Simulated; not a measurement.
# Sc2Ru2, r2SCAN: a self-consistent calculation at fixed positions

Program: an electronic-structure code (development build), plane waves with its own PAW datasets. The cell is disordered. It was generated, and needn't be a real material.

## Input

Lengths are in Å, energies in eV and positions fractional. Keys for the starting density, mixing and convergence are left out.

```yaml
crystal:
  lattice:
    - [4.127663, 0.254926, -0.462617]
    - [0.044095, 4.473451, 0.770843]
    - [0.019738, 0.586687, 3.783861]
  atoms:
    - { symbol: Sc, position: [0.135254, 0.933829, 0.926139] }
    - { symbol: Sc, position: [0.168896, 0.346296, 0.289043] }
    - { symbol: Ru, position: [0.670841, 0.982107, 0.307498] }
    - { symbol: Ru, position: [0.620726, 0.559172, 0.881934] }
kpoints:
  mp_grid: { grid: [4, 4, 5], shift: [0.5, 0.0, 0.5] }
magnetization:
  spin_polarized: false
scf:
  occupations: { method: fermi_dirac }
  lower_state_search: "off"
hamiltonian:
  pseudopotentials: { kind: paw }
  xc: r2scan
basis:
  ecutwfc: 500
```

## Result

- Free energy: -16060.8029 eV per cell, -4015.2007 eV per atom (its zero depends on the PAW datasets)
- Energy extrapolated to zero smearing: -16060.7259 eV per cell
- Valence electrons: 54
- k-points at the start of the run: 40
- Spin: not polarised

Electrons near each atom are the smooth valence density's integral over a sphere (radii in Å: Sc 1.40, Ru 1.40). The spheres may overlap, only waves up to 11 Å⁻¹ are summed, and the values aren't ionic charges.

| Atom | Electrons |
|---|---|
| Sc 1 | 10.02 |
| Sc 2 | 10.04 |
| Ru 3 | 15.42 |
| Ru 4 | 15.32 |

Long-wave Fourier components of the smooth valence density, as its integral over the cell times exp(-iG·r), in electrons:

| h k l | d, Å | Re | Im |
|---|---|---|---|
| 0 1 0 | 4.287 | 3.57 | 2.50 |
| 1 0 0 | 4.127 | -5.49 | 6.15 |
| 0 0 1 | 3.604 | 9.16 | -6.80 |
| 0 1 1 | 3.347 | -12.8 | -3.60 |
| 1 1 0 | 3.110 | -2.01 | -2.93 |
| 1 0 -1 | 2.889 | -0.77 | 0.47 |
| 1 -1 0 | 2.852 | 9.50 | 4.73 |
| 1 -1 -1 | 2.655 | -9.00 | -17.8 |
| 1 0 1 | 2.569 | -0.29 | -2.25 |
| 1 1 1 | 2.548 | 22.6 | 4.23 |
| 0 1 -1 | 2.400 | 3.14 | 11.5 |
| 1 1 -1 | 2.200 | -2.14 | -20.1 |
| 0 2 1 | 2.180 | 11.5 | -1.74 |
| 0 2 0 | 2.143 | 12.5 | 4.56 |

This state isn't known to be the ground state.
